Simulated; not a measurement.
# W2YCuO8, r2SCAN: a self-consistent calculation at fixed positions

Program: an electronic-structure code (development build), plane waves with its own PAW datasets. The cell is disordered. It was generated, and needn't be a real material.

## Input

Lengths are in Å, energies in eV and positions fractional. Keys for the starting density, mixing and convergence are left out.

```yaml
crystal:
  lattice:
    - [5.453637, -0.267344, 0.425217]
    - [0.182006, 6.117059, -0.126091]
    - [-1.406938, 1.316141, 4.88067]
  atoms:
    - { symbol: W, position: [0.541111, 0.077855, 0.678848] }
    - { symbol: W, position: [0.247066, 0.984718, 0.137663] }
    - { symbol: "Y", position: [0.765011, 0.673228, 0.25357] }
    - { symbol: Cu, position: [0.243932, 0.458085, 0.165231] }
    - { symbol: O, position: [0.856594, 0.529388, 0.835257] }
    - { symbol: O, position: [0.246444, 0.643355, 0.499398] }
    - { symbol: O, position: [0.541164, 0.487057, 0.653806] }
    - { symbol: O, position: [0.945349, 0.210083, 0.272543] }
    - { symbol: O, position: [0.180957, 0.388497, 0.746606] }
    - { symbol: O, position: [0.229311, 0.747136, 0.798314] }
    - { symbol: O, position: [0.60917, 0.260111, 0.22769] }
    - { symbol: O, position: [0.897385, 0.828464, 0.699566] }
kpoints:
  mp_grid: { grid: [4, 3, 4], shift: [0.0, 0.0, 0.0] }
magnetization:
  spin_polarized: false
scf:
  occupations: { method: cold, width: 0.1709 }
  lower_state_search: "off"
hamiltonian:
  pseudopotentials: { kind: paw }
  xc: r2scan
basis:
  ecutwfc: 500
```

## Result

- Free energy: -35802.9178 eV per cell, -2983.5765 eV per atom (its zero depends on the PAW datasets)
- Energy extrapolated to zero smearing: -35802.9195 eV per cell
- Valence electrons: 106
- k-points at the start of the run: 26
- Spin: not polarised

Electrons near each atom are the smooth valence density's integral over a sphere (radii in Å: W 1.40, Y 1.40, Cu 1.40, O 0.95). The spheres may overlap, only waves up to 11 Å⁻¹ are summed, and the values aren't ionic charges.

| Atom | Electrons |
|---|---|
| W 1 | 11.65 |
| W 2 | 11.78 |
| Y 3 | 8.56 |
| Cu 4 | 18.25 |
| O 5 | 5.32 |
| O 6 | 5.41 |
| O 7 | 5.37 |
| O 8 | 5.37 |
| O 9 | 5.32 |
| O 10 | 5.37 |
| O 11 | 5.41 |
| O 12 | 5.38 |

Long-wave Fourier components of the smooth valence density, as the integral over the cell of the density times exp(-iG·r), in electrons:

| h k l | d, Å | Re | Im |
|---|---|---|---|
| 0 1 0 | 5.964 | -14.3 | -0.56 |
| 1 0 0 | 5.356 | -2.60 | -19.0 |
| 0 0 1 | 5.003 | 4.91 | -7.15 |
| 0 1 1 | 4.342 | -11.8 | 3.21 |
| 1 0 -1 | 4.106 | 15.7 | -6.26 |
| 1 1 0 | 4.039 | -6.04 | 16.0 |
| 1 -1 0 | 3.933 | -4.72 | 0.85 |
| 1 -1 -1 | 3.674 | -6.84 | 7.32 |
| 0 1 -1 | 3.469 | 6.07 | -8.37 |
| 1 0 1 | 3.328 | -3.72 | -14.1 |
| 1 1 -1 | 3.150 | -1.05 | -1.66 |
| 1 1 1 | 3.135 | -9.21 | -6.05 |
| 0 2 0 | 2.982 | 13.9 | -0.18 |
| 0 2 1 | 2.859 | 9.06 | 8.69 |

This state isn't known to be the ground state.
